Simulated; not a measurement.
# WSe, r2SCAN: a self-consistent calculation at fixed positions

Program: an electronic-structure code (development build), plane waves with its own PAW datasets. The cell is a known structure type with other elements put in, then strained and with its atoms displaced. It was generated, and needn't be a real material.

## Input

Lengths are in Å, energies in eV and positions fractional. Keys for the starting density, mixing and convergence are left out.

```yaml
crystal:
  lattice:
    - [-0.023835, 2.78252, 2.706814]
    - [2.858274, -0.059879, 2.742858]
    - [2.733079, 2.693369, 0.065316]
  atoms:
    - { symbol: W, position: [0.01729, 0.887829, 0.008748] }
    - { symbol: Se, position: [0.464847, 0.539603, 0.519775] }
kpoints:
  mp_grid: { grid: [6, 6, 6], shift: [0.5, 0.5, 0.5] }
magnetization:
  spin_polarized: false
scf:
  occupations: { method: gaussian, width: 0.0129 }
  lower_state_search: "off"
hamiltonian:
  pseudopotentials: { kind: paw }
  xc: r2scan
basis:
  ecutwfc: 500
```

## Result

- Free energy: -15872.6080 eV per cell, -7936.3040 eV per atom (its zero depends on the PAW datasets)
- Energy extrapolated to zero smearing: -15872.6078 eV per cell
- Valence electrons: 30
- k-points at the start of the run: 108
- Spin: not polarised

Electrons near each atom are the smooth valence density's integral over a sphere (radii in Å: W 1.40, Se 1.40). The spheres may overlap, only waves up to 11 Å⁻¹ are summed, and the values aren't ionic charges.

| Atom | Electrons |
|---|---|
| W 1 | 12.33 |
| Se 2 | 15.41 |

Long-wave Fourier components of the smooth valence density, as its integral over the cell times exp(-iG·r), in electrons:

| h k l | d, Å | Re | Im |
|---|---|---|---|
| 0 1 0 | 3.263 | -5.06 | 8.14 |
| 1 0 0 | 3.207 | -3.21 | -3.39 |
| 1 1 1 | 3.175 | -4.50 | 5.83 |
| 0 0 1 | 3.074 | -3.40 | 0.95 |
| 0 1 1 | 2.803 | 14.9 | 0.35 |
| 1 0 1 | 2.765 | 16.8 | -0.12 |
| 1 1 0 | 2.691 | 15.3 | 3.35 |
| 1 -1 0 | 2.023 | 9.80 | 0.60 |
| 1 2 1 | 1.978 | 8.25 | 0.68 |
| 2 1 1 | 1.940 | 10.9 | 2.07 |
| 1 1 2 | 1.918 | 10.4 | -0.33 |
| 0 1 -1 | 1.917 | 10.0 | 1.61 |
| 1 0 -1 | 1.906 | 10.5 | 2.31 |
| 0 2 1 | 1.724 | -4.70 | 6.54 |

This state isn't known to be the ground state.
